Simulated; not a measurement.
# SbNaF6, PBE: a self-consistent calculation at fixed positions

Program: an electronic-structure code (development build), plane waves with its own PAW datasets. The cell is strained, with displaced atoms. It was generated, and needn't be a real material.

## Input

Lengths are in Å, energies in eV and positions fractional. Keys for the starting density, mixing and convergence are left out.

```yaml
crystal:
  lattice:
    - [0.024206, 4.052291, 4.051055]
    - [4.037482, 0.018325, 4.056936]
    - [4.019197, 4.039887, 0.03661]
  atoms:
    - { symbol: Sb, position: [0.005885, 0.003674, 0.960127] }
    - { symbol: Na, position: [0.492859, 0.550685, 0.481139] }
    - { symbol: F, position: [0.742477, 0.219277, 0.221437] }
    - { symbol: F, position: [0.231243, 0.794334, 0.238196] }
    - { symbol: F, position: [0.276899, 0.74087, 0.775009] }
    - { symbol: F, position: [0.792711, 0.212746, 0.790396] }
    - { symbol: F, position: [0.196844, 0.205692, 0.802801] }
    - { symbol: F, position: [0.782114, 0.750015, 0.250972] }
kpoints:
  mp_grid: { grid: [4, 4, 4], shift: [0.0, 0.0, 0.5] }
magnetization:
  spin_polarized: false
scf:
  occupations: { method: fermi_dirac, width: 0.1443 }
  lower_state_search: "off"
hamiltonian:
  pseudopotentials: { kind: paw }
  xc: pbe
basis:
  ecutwfc: 420
```

## Result

- Free energy: -12818.6797 eV per cell, -1602.3350 eV per atom (its zero depends on the PAW datasets)
- Energy extrapolated to zero smearing: -12818.6797 eV per cell
- Valence electrons: 66
- k-points at the start of the run: 32
- Spin: not polarised

Electrons near each atom are the smooth valence density's integral over a sphere (radii in Å: Sb 1.40, Na 1.40, F 0.96). The spheres may overlap, only waves up to 11 Å⁻¹ are summed, and the values aren't ionic charges.

| Atom | Electrons |
|---|---|
| Sb 1 | 16.54 |
| Na 2 | 8.78 |
| F 3 | 6.77 |
| F 4 | 6.72 |
| F 5 | 6.81 |
| F 6 | 7.08 |
| F 7 | 7.01 |
| F 8 | 6.75 |

Long-wave Fourier components of the smooth valence density, as its integral over the cell times exp(-iG·r), in electrons:

| h k l | d, Å | Re | Im |
|---|---|---|---|
| 1 1 1 | 4.683 | 12.2 | 3.32 |
| 0 1 0 | 4.655 | 9.79 | 2.52 |
| 1 0 0 | 4.646 | 7.97 | -0.62 |
| 0 0 1 | 4.627 | 9.51 | 1.04 |
| 1 0 1 | 4.037 | 30.1 | 3.42 |
| 1 1 0 | 4.035 | 30.8 | -5.34 |
| 0 1 1 | 4.016 | 29.9 | -2.54 |
| 2 1 1 | 2.865 | 5.23 | 2.42 |
| 1 2 1 | 2.862 | 5.05 | -7.52 |
| 1 1 2 | 2.849 | 5.44 | 3.98 |
| 1 -1 0 | 2.845 | 4.85 | 3.95 |
| 0 1 -1 | 2.843 | 5.04 | -7.61 |
| 1 0 -1 | 2.832 | 5.08 | -4.19 |
| 2 2 1 | 2.445 | 1.17 | 2.69 |

This state isn't known to be the ground state.
